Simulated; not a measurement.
# Ca5H4I3, r2SCAN: a self-consistent calculation at fixed positions

Program: an electronic-structure code (development build), plane waves with its own PAW datasets. The cell is a crystal's, with a point defect. It was generated, and needn't be a real material.

## Input

Lengths are in Å, energies in eV and positions fractional. Keys for the starting density, mixing and convergence are left out.

```yaml
crystal:
  lattice:
    - [7.902404, -0.002293, -0.046126]
    - [-0.001146, 3.837355, 0.023302]
    - [3.90055, 0.050032, 8.661925]
  atoms:
    - { symbol: Ca, position: [0.428555, 0.486979, 0.155721] }
    - { symbol: Ca, position: [0.918927, 0.551365, 0.197776] }
    - { symbol: Ca, position: [0.330908, 0.932577, 0.827003] }
    - { symbol: Ca, position: [0.845753, 0.968727, 0.831739] }
    - { symbol: H, position: [0.915923, 0.982798, 0.057291] }
    - { symbol: H, position: [0.522676, 0.021197, 0.015932] }
    - { symbol: H, position: [0.27253, 0.441879, 0.959368] }
    - { symbol: H, position: [0.720406, 0.458651, 0.009694] }
    - { symbol: Ca, position: [0.166062, 0.522694, 0.666237] }
    - { symbol: I, position: [0.644977, 0.467556, 0.65829] }
    - { symbol: I, position: [0.079315, 0.017631, 0.305775] }
    - { symbol: I, position: [0.574983, 0.959196, 0.334961] }
kpoints:
  mp_grid: { grid: [3, 5, 2], shift: [0.0, 0.5, 0.0] }
magnetization:
  spin_polarized: false
scf:
  occupations: { method: cold, width: 0.2805 }
  lower_state_search: "off"
hamiltonian:
  pseudopotentials: { kind: paw }
  xc: r2scan
total_charge: -1
basis:
  ecutwfc: 500
```

## Result

- Free energy: -31753.8079 eV per cell, -2646.1507 eV per atom (its zero depends on the PAW datasets)
- Energy extrapolated to zero smearing: -31753.7820 eV per cell
- Valence electrons: 106
- k-points at the start of the run: 16
- Spin: not polarised

Electrons near each atom are the smooth valence density's integral over a sphere (radii in Å: Ca 1.40, H 0.66, I 1.40). The spheres may overlap, only waves up to 11 Å⁻¹ are summed, and the values aren't ionic charges.

| Atom | Electrons |
|---|---|
| Ca 1 | 8.53 |
| Ca 2 | 8.67 |
| Ca 3 | 8.59 |
| Ca 4 | 8.51 |
| H 5 | 0.65 |
| H 6 | 0.66 |
| H 7 | 0.65 |
| H 8 | 0.65 |
| Ca 9 | 8.58 |
| I 10 | 15.22 |
| I 11 | 15.33 |
| I 12 | 15.25 |

Long-wave Fourier components of the smooth valence density, as its integral over the cell times exp(-iG·r), in electrons:

| h k l | d, Å | Re | Im |
|---|---|---|---|
| 0 0 1 | 8.684 | -5.97 | -7.61 |
| 1 0 0 | 7.224 | -5.11 | 4.89 |
| 1 0 1 | 7.161 | 0.76 | -9.15 |
| 1 0 -1 | 4.696 | 5.19 | 1.18 |
| 1 0 2 | 4.644 | -2.07 | 4.29 |
| 0 0 2 | 4.342 | -38.0 | 2.07 |
| 2 0 1 | 3.951 | -6.03 | -1.47 |
| 0 1 0 | 3.837 | 5.30 | 5.27 |
| 2 0 0 | 3.612 | 8.66 | -13.9 |
| 2 0 2 | 3.581 | -8.74 | 11.5 |
| 0 1 1 | 3.525 | 0.68 | -12.8 |
| 0 1 -1 | 3.494 | -0.79 | 15.5 |
| 1 -1 0 | 3.396 | 4.63 | -3.71 |
| 1 1 1 | 3.389 | 0.26 | 13.0 |

This state isn't known to be the ground state.
